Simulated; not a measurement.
# Sn2Tl4Br12, PBE: a self-consistent calculation at fixed positions

Program: an electronic-structure code (development build), plane waves with its own PAW datasets. The cell is disordered. It was generated, and needn't be a real material.

## Input

Lengths are in Å, energies in eV and positions fractional. Keys for the starting density, mixing and convergence are left out.

```yaml
crystal:
  lattice:
    - [7.949925, -1.636761, 0.532411]
    - [0.607432, 8.468999, 0.189354]
    - [0.147293, -0.230231, 8.271914]
  atoms:
    - { symbol: Sn, position: [0.649052, 0.830059, 0.190385] }
    - { symbol: Sn, position: [0.914448, 0.836825, 0.474816] }
    - { symbol: Tl, position: [0.285627, 0.578648, 0.862319] }
    - { symbol: Tl, position: [0.965899, 0.604124, 0.152129] }
    - { symbol: Tl, position: [0.832017, 0.207905, 0.132985] }
    - { symbol: Tl, position: [0.339389, 0.528917, 0.281281] }
    - { symbol: Br, position: [0.424192, 0.322152, 0.614698] }
    - { symbol: Br, position: [0.560769, 0.994033, 0.846265] }
    - { symbol: Br, position: [0.411589, 0.199119, 0.111588] }
    - { symbol: Br, position: [0.285226, 0.899698, 0.313714] }
    - { symbol: Br, position: [0.654935, 0.467385, 0.943147] }
    - { symbol: Br, position: [0.119803, 0.186636, 0.437313] }
    - { symbol: Br, position: [0.037406, 0.508035, 0.569787] }
    - { symbol: Br, position: [0.499932, 0.77044, 0.558647] }
    - { symbol: Br, position: [0.684211, 0.111269, 0.500341] }
    - { symbol: Br, position: [0.086924, 0.225146, 0.80828] }
    - { symbol: Br, position: [0.849581, 0.793393, 0.851482] }
    - { symbol: Br, position: [0.187879, 0.927154, 0.964475] }
kpoints:
  mp_grid: { grid: [3, 2, 3], shift: [0.5, 0.5, 0.5] }
magnetization:
  spin_polarized: false
scf:
  occupations: { method: fermi_dirac }
  lower_state_search: "off"
hamiltonian:
  pseudopotentials: { kind: paw }
  xc: pbe
basis:
  ecutwfc: 420
```

## Result

- Free energy: -91225.1213 eV per cell, -5068.0623 eV per atom (its zero depends on the PAW datasets)
- Energy extrapolated to zero smearing: -91224.8365 eV per cell
- Valence electrons: 164
- k-points at the start of the run: 9
- Spin: not polarised

Electrons near each atom are the smooth valence density's integral over a sphere (radii in Å: Sn 1.40, Tl 1.40, Br 1.40). The spheres may overlap, only waves up to 11 Å⁻¹ are summed, and the values aren't ionic charges.

| Atom | Electrons |
|---|---|
| Sn 1 | 11.90 |
| Sn 2 | 11.88 |
| Tl 3 | 11.13 |
| Tl 4 | 11.15 |
| Tl 5 | 11.12 |
| Tl 6 | 11.14 |
| Br 7 | 5.91 |
| Br 8 | 5.89 |
| Br 9 | 5.91 |
| Br 10 | 5.96 |
| Br 11 | 5.93 |
| Br 12 | 5.93 |
| Br 13 | 5.96 |
| Br 14 | 5.98 |
| Br 15 | 5.93 |
| Br 16 | 5.93 |
| Br 17 | 5.95 |
| Br 18 | 5.91 |

Long-wave Fourier components of the smooth valence density, as its integral over the cell times exp(-iG·r), in electrons:

| h k l | d, Å | Re | Im |
|---|---|---|---|
| 0 1 0 | 8.421 | -0.95 | 15.8 |
| 0 0 1 | 8.244 | 7.50 | -18.0 |
| 1 0 0 | 8.034 | 3.39 | -0.71 |
| 1 -1 0 | 6.230 | 2.79 | 17.7 |
| 1 0 1 | 6.027 | 4.13 | 1.64 |
| 0 1 1 | 5.913 | -1.08 | -4.63 |
| 0 1 -1 | 5.870 | -13.4 | -0.02 |
| 1 0 -1 | 5.515 | -12.0 | 5.33 |
| 1 1 0 | 5.470 | -7.41 | 21.1 |
| 1 -1 1 | 5.129 | -8.79 | -0.38 |
| 1 -1 -1 | 4.825 | -13.4 | -8.01 |
| 1 1 1 | 4.701 | 2.71 | -6.86 |
| 1 1 -1 | 4.427 | 3.84 | -9.76 |
| 0 2 0 | 4.211 | -6.20 | -2.01 |

This state isn't known to be the ground state.
